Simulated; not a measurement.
# Si4Ir4Nd2, PBE: a self-consistent calculation at fixed positions

Program: an electronic-structure code (development build), plane waves with its own PAW datasets. The cell is strained, with displaced atoms. It was generated, and needn't be a real material.

## Input

Lengths are in Å, energies in eV and positions fractional. Keys for the starting density, mixing and convergence are left out.

```yaml
crystal:
  lattice:
    - [0.105292, 8.031656, 0.149723]
    - [4.06008, 0.052646, 0.03894]
    - [2.008155, 1.941559, -4.896926]
  atoms:
    - { symbol: Si, position: [0.185548, 0.375402, 0.259627] }
    - { symbol: Si, position: [0.684445, 0.383313, 0.249851] }
    - { symbol: Si, position: [0.314107, 0.630977, 0.754511] }
    - { symbol: Si, position: [0.815715, 0.630368, 0.746099] }
    - { symbol: Ir, position: [0.377223, 0.246274, 0.504539] }
    - { symbol: Ir, position: [0.872266, 0.248936, 0.494276] }
    - { symbol: Ir, position: [0.120439, 0.75294, 0.496311] }
    - { symbol: Ir, position: [0.627365, 0.745184, 0.505268] }
    - { symbol: Nd, position: [0.001621, 0.005347, 0.995893] }
    - { symbol: Nd, position: [0.494277, 0.007987, 0.007723] }
kpoints:
  mp_grid: { grid: [3, 5, 4], shift: [0.0, 0.5, 0.0] }
magnetization:
  spin_polarized: false
scf:
  occupations: { method: fermi_dirac }
  lower_state_search: "off"
hamiltonian:
  pseudopotentials: { kind: paw }
  xc: pbe
basis:
  ecutwfc: 420
```

## Result

- Free energy: -64953.2850 eV per cell, -6495.3285 eV per atom (its zero depends on the PAW datasets)
- Energy extrapolated to zero smearing: -64952.7373 eV per cell
- Valence electrons: 112
- k-points at the start of the run: 31
- Spin: not polarised

Electrons near each atom are the smooth valence density's integral over a sphere (radii in Å: Si 1.40, Ir 1.40, Nd 1.40). The spheres may overlap, only waves up to 11 Å⁻¹ are summed, and the values aren't ionic charges.

| Atom | Electrons |
|---|---|
| Si 1 | 4.25 |
| Si 2 | 4.22 |
| Si 3 | 4.11 |
| Si 4 | 4.26 |
| Ir 5 | 16.38 |
| Ir 6 | 16.41 |
| Ir 7 | 16.40 |
| Ir 8 | 16.40 |
| Nd 9 | 11.62 |
| Nd 10 | 11.62 |

Long-wave Fourier components of the smooth valence density, as the integral over the cell of the density times exp(-iG·r), in electrons:

| h k l | d, Å | Re | Im |
|---|---|---|---|
| 1 0 0 | 7.535 | 0.15 | 0.24 |
| 1 0 1 | 5.008 | -0.15 | -1.58 |
| 0 0 1 | 4.951 | -34.8 | -0.20 |
| 0 1 0 | 3.780 | 11.9 | -0.55 |
| 2 0 0 | 3.768 | 12.1 | 0.45 |
| 0 1 1 | 3.731 | 11.2 | -0.66 |
| 2 0 1 | 3.672 | 11.4 | 0.30 |
| 1 0 -1 | 3.605 | -0.22 | -0.61 |
| 1 1 1 | 3.577 | -0.09 | -0.72 |
| 1 -1 0 | 3.528 | 0.45 | -1.69 |
| 1 1 0 | 3.247 | 0.11 | -0.19 |
| 1 -1 -1 | 3.151 | -0.37 | -0.74 |
| 2 1 1 | 2.891 | -22.2 | -1.27 |
| 2 -1 0 | 2.818 | -21.9 | 1.01 |

This state isn't known to be the ground state. Spin polarisation was switched off, and a magnetic state may lie much lower.
